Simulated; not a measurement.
# TlS4Cr2, revPBE with spin-orbit coupling: a self-consistent calculation at fixed positions

Program: an electronic-structure code (development build), plane waves with its own PAW datasets. The cell is a crystal's, with a point defect. It was generated, and needn't be a real material.

## Input

Lengths are in Å, energies in eV and positions fractional. Keys for the starting density, mixing and convergence are left out.

```yaml
crystal:
  lattice:
    - [5.133383, 2.964339, 0.000124]
    - [-1.713079, 2.967718, 0.000467]
    - [1.710773, 0.98902, 7.076646]
  atoms:
    - { symbol: Tl, position: [0.838765, 0.000221, 0.496159] }
    - { symbol: S, position: [0.109827, 0.491447, 0.163911] }
    - { symbol: S, position: [0.614734, 0.989688, 0.162888] }
    - { symbol: Cr, position: [0.992298, 0.976831, 0.998253], spin: 3, spin_axis: [0.86598, 0.50007, 2.0e-05] }
    - { symbol: Cr, position: [0.504594, 0.467305, 0.9947], spin: 3, spin_axis: [0.86598, 0.50007, 2.0e-05] }
    - { symbol: S, position: [0.411877, 0.000747, 0.817893] }
    - { symbol: S, position: [0.889349, 0.495886, 0.838762] }
kpoints:
  mp_grid: { grid: [3, 5, 3], shift: [0.0, 0.0, 0.0] }
magnetization:
  noncollinear: true
  spin_orbit: true
scf:
  occupations: { method: gaussian, width: 0.0123 }
hamiltonian:
  pseudopotentials: { kind: paw_fr }
  xc: revpbe
total_charge: -2
basis:
  ecutwfc: 420
```

## Result

- Free energy: -21856.6170 eV per cell, -3122.3739 eV per atom (its zero depends on the PAW datasets)
- Energy extrapolated to zero smearing: -21856.6169 eV per cell
- Valence electrons: 67
- k-points at the start of the run: 45
- Spin: spinor wavefunctions
- Total spin moment of the cell: about (3.5, -1.7, -3.4) μB

Electrons near each atom are the smooth valence density's integral over a sphere (radii in Å: Tl 1.40, S 1.32, Cr 1.40). The spheres may overlap, only waves up to 11 Å⁻¹ are summed, and the values aren't ionic charges. The spin moments are the program's own, under a smooth weight round each atom that overlaps its neighbours', so an atom can show some of a neighbour's spin and they needn't add up to the total.

| Atom | Electrons | Spin moment (x, y, z), μB |
|---|---|---|
| Tl 1 | 11.38 | -0.01, 0.01, 0.01 |
| S 2 | 5.67 | 0.06, -0.03, -0.06 |
| S 3 | 5.70 | 0.07, -0.03, -0.07 |
| Cr 4 | 14.11 | 1.47, -0.99, -1.39 |
| Cr 5 | 14.09 | 1.60, -0.49, -1.62 |
| S 6 | 5.63 | 0.06, -0.02, -0.06 |
| S 7 | 5.76 | 0.08, -0.04, -0.08 |

Long-wave Fourier components of the smooth valence density, as its integral over the cell times exp(-iG·r), in electrons:

| h k l | d, Å | Re | Im |
|---|---|---|---|
| 0 0 1 | 7.077 | 24.7 | 0.55 |
| 1 0 0 | 5.709 | 5.34 | 10.7 |
| 1 0 1 | 5.176 | -5.18 | -8.24 |
| 1 0 -1 | 3.954 | -4.44 | -5.24 |
| 0 0 2 | 3.538 | 21.8 | 0.91 |
| 1 0 2 | 3.452 | 4.05 | 7.64 |
| 0 1 0 | 3.427 | 7.96 | -0.68 |
| 0 1 1 | 3.084 | -7.15 | -0.79 |
| 0 1 -1 | 3.084 | -7.45 | -0.39 |
| 1 1 0 | 2.938 | 13.5 | 9.23 |
| 1 -1 0 | 2.938 | 13.9 | 3.25 |
| 2 0 1 | 2.936 | 14.1 | -4.86 |
| 1 1 1 | 2.858 | 15.8 | -1.83 |
| 1 -1 1 | 2.857 | 16.5 | -8.33 |

This state isn't known to be the ground state.
